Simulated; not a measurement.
# La4P4, r2SCAN: a self-consistent calculation at fixed positions

Program: an electronic-structure code (development build), plane waves with its own PAW datasets. The cell is disordered. It was generated, and needn't be a real material.

## Input

Lengths are in Å, energies in eV and positions fractional. Keys for the starting density, mixing and convergence are left out.

```yaml
crystal:
  lattice:
    - [6.557181, -1.296837, 0.126675]
    - [-0.089287, 6.604159, 0.467291]
    - [0.669307, 0.010887, 5.570261]
  atoms:
    - { symbol: La, position: [0.708747, 0.425956, 0.215348] }
    - { symbol: La, position: [0.176604, 0.800675, 0.947668] }
    - { symbol: La, position: [0.72838, 0.002948, 0.847896] }
    - { symbol: La, position: [0.267131, 0.3386, 0.69218] }
    - { symbol: P, position: [0.43287, 0.726135, 0.339316] }
    - { symbol: P, position: [0.889215, 0.522654, 0.6726] }
    - { symbol: P, position: [0.885858, 0.833245, 0.395369] }
    - { symbol: P, position: [0.256823, 0.184291, 0.207983] }
kpoints:
  mp_grid: { grid: [3, 3, 3], shift: [0.5, 0.0, 0.0] }
magnetization:
  spin_polarized: false
scf:
  occupations: { method: fermi_dirac }
  lower_state_search: "off"
hamiltonian:
  pseudopotentials: { kind: paw }
  xc: r2scan
basis:
  ecutwfc: 500
```

## Result

- Free energy: -28100.6129 eV per cell, -3512.5766 eV per atom (its zero depends on the PAW datasets)
- Energy extrapolated to zero smearing: -28100.5008 eV per cell
- Valence electrons: 64
- k-points at the start of the run: 14
- Spin: not polarised

Electrons near each atom are the smooth valence density's integral over a sphere (radii in Å: La 1.40, P 1.39). The spheres may overlap, only waves up to 11 Å⁻¹ are summed, and the values aren't ionic charges.

| Atom | Electrons |
|---|---|
| La 1 | 8.20 |
| La 2 | 8.24 |
| La 3 | 8.17 |
| La 4 | 8.21 |
| P 5 | 4.26 |
| P 6 | 4.44 |
| P 7 | 4.31 |
| P 8 | 4.33 |

Long-wave Fourier components of the smooth valence density, as its integral over the cell times exp(-iG·r), in electrons:

| h k l | d, Å | Re | Im |
|---|---|---|---|
| 1 0 0 | 6.465 | 1.85 | -0.06 |
| 0 1 0 | 6.447 | -1.92 | 1.32 |
| 0 0 1 | 5.530 | 4.96 | 2.58 |
| 1 -1 0 | 5.160 | 2.15 | -3.94 |
| 1 0 1 | 4.563 | 4.70 | 3.86 |
| 0 1 1 | 4.425 | 8.14 | 6.06 |
| 1 1 0 | 4.137 | 0.12 | 3.66 |
| 0 1 -1 | 4.002 | 4.44 | -1.49 |
| 1 0 -1 | 3.916 | -2.81 | -4.94 |
| 1 -1 1 | 3.853 | -15.0 | -4.12 |
| 1 -1 -1 | 3.697 | 2.08 | -1.56 |
| 1 1 1 | 3.607 | -4.59 | -5.32 |
| 2 0 0 | 3.233 | -15.2 | -0.05 |
| 0 2 0 | 3.223 | -0.72 | 9.27 |

This state isn't known to be the ground state.
